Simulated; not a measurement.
# BaB2O5Cu, a composed functional: a self-consistent calculation at fixed positions

Program: an electronic-structure code (development build), plane waves with its own PAW datasets. The cell is strained, with displaced atoms. It was generated, and needn't be a real material.

## Input

Lengths are in Å, energies in eV and positions fractional. Keys for the starting density, mixing and convergence are left out.

```yaml
crystal:
  lattice:
    - [3.162917, 4.410808, 0.021585]
    - [3.342517, -4.53789, 0.093238]
    - [0.356162, 0.022545, -3.830287]
  atoms:
    - { symbol: Ba, position: [0.000936, 0.999958, 0.989737] }
    - { symbol: B, position: [0.481193, 0.86126, 0.599089] }
    - { symbol: B, position: [0.118837, 0.513431, 0.401127] }
    - { symbol: O, position: [0.247968, 0.757969, 0.500157] }
    - { symbol: O, position: [0.519545, 0.086357, 0.744246] }
    - { symbol: O, position: [0.919808, 0.479024, 0.241558] }
    - { symbol: O, position: [0.679304, 0.761114, 0.532457] }
    - { symbol: O, position: [0.231156, 0.31753, 0.472766] }
    - { symbol: Cu, position: [0.591674, 0.414185, 0.492444] }
kpoints:
  mp_grid: { grid: [4, 4, 5], shift: [0.0, 0.5, 0.0] }
magnetization:
  spin_polarized: false
scf:
  occupations: { method: fermi_dirac }
  lower_state_search: "off"
hamiltonian:
  pseudopotentials: { kind: paw }
  xc: { exchange: { slater: 0.3, pbe: 0.7 }, correlation: lyp }
basis:
  ecutwfc: 420
```

## Result

- Free energy: -15592.7409 eV per cell, -1732.5268 eV per atom (its zero depends on the PAW datasets)
- Energy extrapolated to zero smearing: -15592.6767 eV per cell
- Valence electrons: 65
- k-points at the start of the run: 40
- Spin: not polarised

Electrons near each atom are the smooth valence density's integral over a sphere (radii in Å: Ba 1.40, B 1.15, O 0.95, Cu 1.40). The spheres may overlap, only waves up to 11 Å⁻¹ are summed, and the values aren't ionic charges.

| Atom | Electrons |
|---|---|
| Ba 1 | 7.38 |
| B 2 | 5.76 |
| B 3 | 5.63 |
| O 4 | 6.09 |
| O 5 | 5.85 |
| O 6 | 5.99 |
| O 7 | 5.88 |
| O 8 | 5.83 |
| Cu 9 | 19.28 |

Long-wave Fourier components of the smooth valence density, as the integral over the cell of the density times exp(-iG·r), in electrons:

| h k l | d, Å | Re | Im |
|---|---|---|---|
| 0 1 0 | 5.354 | -11.0 | -4.65 |
| 1 0 0 | 5.151 | -10.5 | 4.97 |
| 1 -1 0 | 4.471 | 4.36 | -11.6 |
| 0 0 1 | 3.836 | -28.5 | -0.25 |
| 1 1 0 | 3.242 | 5.46 | -1.07 |
| 0 1 1 | 3.200 | 17.1 | 12.9 |
| 1 0 1 | 3.183 | 18.2 | -11.7 |
| 0 1 -1 | 3.042 | 18.0 | -9.17 |
| 1 0 -1 | 2.980 | 17.4 | 7.32 |
| 1 -1 1 | 2.933 | -5.32 | 7.57 |
| 1 -1 -1 | 2.890 | -4.34 | 7.20 |
| 1 -2 0 | 2.751 | 4.99 | 14.9 |
| 0 2 0 | 2.677 | 4.93 | 14.4 |
| 2 -1 0 | 2.667 | 5.05 | 15.2 |

This state isn't known to be the ground state.
